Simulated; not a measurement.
# TiLi2O2, r2SCAN with spin-orbit coupling: a self-consistent calculation at fixed positions

Program: an electronic-structure code (development build), plane waves with its own PAW datasets. The cell is a known structure type with other elements put in, at an estimated volume. It was generated, and needn't be a real material.

## Input

Lengths are in Å, energies in eV and positions fractional. Keys for the starting density, mixing and convergence are left out.

```yaml
crystal:
  lattice:
    - [0.0, 2.85663, 0.0]
    - [3.847558, 0.0, 0.0]
    - [1.923779, 1.428315, -4.639068]
  atoms:
    - { symbol: Ti, position: [0.0, 0.5, 0.0], spin: 1, spin_axis: [0.36845, 0.27356, -0.88849] }
    - { symbol: Li, position: [0.293, 0.793, 0.414] }
    - { symbol: Li, position: [0.707, 0.207, 0.586] }
    - { symbol: O, position: [0.356, 0.356, 0.288] }
    - { symbol: O, position: [0.644, 0.644, 0.712] }
kpoints:
  mp_grid: { grid: [7, 5, 4], shift: [0.5, 0.5, 0.5] }
magnetization:
  noncollinear: true
  spin_orbit: true
scf:
  occupations: { method: gaussian, width: 0.0264 }
hamiltonian:
  pseudopotentials: { kind: paw_fr }
  xc: r2scan
basis:
  ecutwfc: 500
```

## Result

- Free energy: -4056.9718 eV per cell, -811.3944 eV per atom (its zero depends on the PAW datasets)
- Energy extrapolated to zero smearing: -4056.9716 eV per cell
- Valence electrons: 30
- k-points at the start of the run: 70
- Spin: spinor wavefunctions
- Total spin moment of the cell: about (0.2, 0.1, -0.5) μB

Electrons near each atom are the smooth valence density's integral over a sphere (radii in Å: Ti 1.40, Li 1.40, O 0.95). The spheres may overlap, only waves up to 11 Å⁻¹ are summed, and the values aren't ionic charges. The spin moments are the program's own, under a smooth weight round each atom that overlaps its neighbours', so an atom can show some of a neighbour's spin and they needn't add up to the total.

| Atom | Electrons | Spin moment (x, y, z), μB |
|---|---|---|
| Ti 1 | 11.66 | 0.14, 0.11, -0.35 |
| Li 2 | 3.63 | 0.00, 0.00, -0.01 |
| Li 3 | 3.63 | 0.00, 0.00, -0.01 |
| O 4 | 5.82 | 0.01, 0.01, -0.04 |
| O 5 | 5.82 | 0.01, 0.01, -0.04 |

Long-wave Fourier components of the smooth valence density, as its integral over the cell times exp(-iG·r), in electrons:

| h k l | d, Å | Re | Im |
|---|---|---|---|
| 0 0 1 | 4.639 | 2.92 | 0.00 |
| 0 1 0 | 3.554 | -13.0 | 0.00 |
| 0 1 1 | 3.554 | -13.0 | 0.00 |
| 1 0 0 | 2.730 | 0.62 | 0.00 |
| 1 0 1 | 2.730 | 0.62 | 0.00 |
| 0 1 2 | 2.410 | -1.33 | 0.00 |
| 0 1 -1 | 2.410 | -1.33 | 0.00 |
| 0 0 2 | 2.320 | 0.86 | 0.00 |
| 1 1 1 | 2.294 | -1.64 | 0.00 |
| 1 -1 0 | 2.294 | -1.64 | 0.00 |
| 1 0 2 | 2.098 | 13.5 | 0.00 |
| 1 0 -1 | 2.098 | 13.5 | 0.00 |
| 1 1 0 | 2.056 | -3.85 | 0.00 |
| 1 1 2 | 2.056 | -3.85 | 0.00 |

This state isn't known to be the ground state.
